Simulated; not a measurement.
# P2SrIr2, r2SCAN with spin-orbit coupling: a self-consistent calculation at fixed positions

Program: an electronic-structure code (development build), plane waves with its own PAW datasets. The cell is a known structure type with other elements put in, then strained and with its atoms displaced. It was generated, and needn't be a real material.

## Input

Lengths are in Å, energies in eV and positions fractional. Keys for the starting density, mixing and convergence are left out.

```yaml
crystal:
  lattice:
    - [-0.049494, 3.945922, -0.029333]
    - [3.866309, -0.049494, -0.104177]
    - [2.067804, 1.993094, -6.356625]
  atoms:
    - { symbol: P, position: [0.302755, 0.361951, 0.297624] }
    - { symbol: P, position: [0.607968, 0.633664, 0.710365] }
    - { symbol: Sr, position: [0.959634, 0.01376, 0.009629] }
    - { symbol: Ir, position: [0.756844, 0.236949, 0.48564], spin: 1, spin_axis: [0.29645, 0.28574, -0.9113] }
    - { symbol: Ir, position: [0.227138, 0.737292, 0.531846], spin: 1, spin_axis: [0.29645, 0.28574, -0.9113] }
kpoints:
  mp_grid: { grid: [5, 5, 3], shift: [0.0, 0.0, 0.0] }
magnetization:
  noncollinear: true
  spin_orbit: true
scf:
  occupations: { method: methfessel_paxton, width: 0.0143 }
hamiltonian:
  pseudopotentials: { kind: paw_fr }
  xc: r2scan
basis:
  ecutwfc: 500
```

## Result

- Free energy: -28920.2249 eV per cell, -5784.0450 eV per atom (its zero depends on the PAW datasets)
- Energy extrapolated to zero smearing: -28920.2249 eV per cell
- Valence electrons: 54
- k-points at the start of the run: 75
- Spin: spinor wavefunctions, with every site's spin moment under 0.01 μB

Electrons near each atom are the smooth valence density's integral over a sphere (radii in Å: P 1.39, Sr 1.40, Ir 1.40). The spheres may overlap, only waves up to 11 Å⁻¹ are summed, and the values aren't ionic charges.

| Atom | Electrons |
|---|---|
| P 1 | 5.28 |
| P 2 | 5.34 |
| Sr 3 | 8.01 |
| Ir 4 | 16.48 |
| Ir 5 | 16.43 |

Long-wave Fourier components of the smooth valence density, as the integral over the cell of the density times exp(-iG·r), in electrons:

| h k l | d, Å | Re | Im |
|---|---|---|---|
| 0 0 1 | 6.283 | -23.6 | 1.19 |
| 1 0 1 | 3.780 | 3.69 | 0.28 |
| 1 0 0 | 3.747 | 4.91 | 0.74 |
| 0 1 1 | 3.747 | -0.68 | -0.92 |
| 0 1 0 | 3.638 | 2.27 | -0.55 |
| 0 0 2 | 3.141 | 21.1 | -2.59 |
| 0 1 2 | 2.916 | 13.1 | -1.19 |
| 1 0 2 | 2.894 | 3.38 | 1.48 |
| 1 0 -1 | 2.849 | 2.31 | 1.73 |
| 1 -1 0 | 2.796 | -11.6 | 2.85 |
| 0 1 -1 | 2.768 | 9.24 | 0.34 |
| 1 1 1 | 2.724 | -11.2 | -0.13 |
| 1 -1 -1 | 2.580 | 19.1 | 1.56 |
| 1 1 2 | 2.544 | 19.4 | 0.32 |

This state isn't known to be the ground state.
